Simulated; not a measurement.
# Ge2Ni2Co2, PBE: a self-consistent calculation at fixed positions

Program: an electronic-structure code (development build), plane waves with its own PAW datasets. The cell is a known structure type with other elements put in, then strained and with its atoms displaced. It was generated, and needn't be a real material.

## Input

Lengths are in Å, energies in eV and positions fractional. Keys for the starting density, mixing and convergence are left out.

```yaml
crystal:
  lattice:
    - [1.918408, 3.15102, -0.18312]
    - [-2.022848, 3.211318, -0.245956]
    - [0.079431, -0.313147, 4.838714]
  atoms:
    - { symbol: Ge, position: [0.416443, 0.27681, 0.259184] }
    - { symbol: Ge, position: [0.718053, 0.626743, 0.747512] }
    - { symbol: Ni, position: [0.315674, 0.413294, 0.7778] }
    - { symbol: Ni, position: [0.642532, 0.632966, 0.223622] }
    - { symbol: Co, position: [0.0043, 0.037311, 0.086673] }
    - { symbol: Co, position: [0.002507, 0.029426, 0.54207] }
kpoints:
  mp_grid: { grid: [5, 5, 4], shift: [0.5, 0.5, 0.0] }
magnetization:
  spin_polarized: false
scf:
  occupations: { method: fermi_dirac, width: 0.0445 }
  lower_state_search: "off"
hamiltonian:
  pseudopotentials: { kind: paw }
  xc: pbe
basis:
  ecutwfc: 420
```

## Result

- Free energy: -30517.4192 eV per cell, -5086.2365 eV per atom (its zero depends on the PAW datasets)
- Energy extrapolated to zero smearing: -30517.4040 eV per cell
- Valence electrons: 98
- k-points at the start of the run: 51
- Spin: not polarised

Electrons near each atom are the smooth valence density's integral over a sphere (radii in Å: Ge 1.40, Ni 1.38, Co 1.39). The spheres may overlap, only waves up to 11 Å⁻¹ are summed, and the values aren't ionic charges.

| Atom | Electrons |
|---|---|
| Ge 1 | 14.58 |
| Ge 2 | 14.38 |
| Ni 3 | 18.92 |
| Ni 4 | 19.13 |
| Co 5 | 17.90 |
| Co 6 | 17.51 |

Long-wave Fourier components of the smooth valence density, as its integral over the cell times exp(-iG·r), in electrons:

| h k l | d, Å | Re | Im |
|---|---|---|---|
| 0 0 1 | 4.805 | 2.92 | -3.86 |
| 0 1 0 | 3.386 | -4.73 | -5.22 |
| 1 0 0 | 3.300 | 1.05 | 2.38 |
| 1 1 0 | 3.160 | 12.2 | -4.84 |
| 0 1 -1 | 2.901 | -4.38 | 11.2 |
| 1 1 -1 | 2.815 | 8.53 | 4.03 |
| 1 0 -1 | 2.778 | -11.3 | -6.38 |
| 1 0 1 | 2.666 | 4.97 | 5.45 |
| 0 1 1 | 2.652 | -4.78 | -9.49 |
| 1 1 1 | 2.494 | -11.5 | -4.90 |
| 0 0 2 | 2.403 | -24.9 | -14.6 |
| 0 1 -2 | 2.054 | 32.1 | 11.2 |
| 1 1 -2 | 2.046 | 33.5 | 9.69 |
| 1 0 -2 | 1.984 | 24.1 | 10.8 |

This state isn't known to be the ground state.
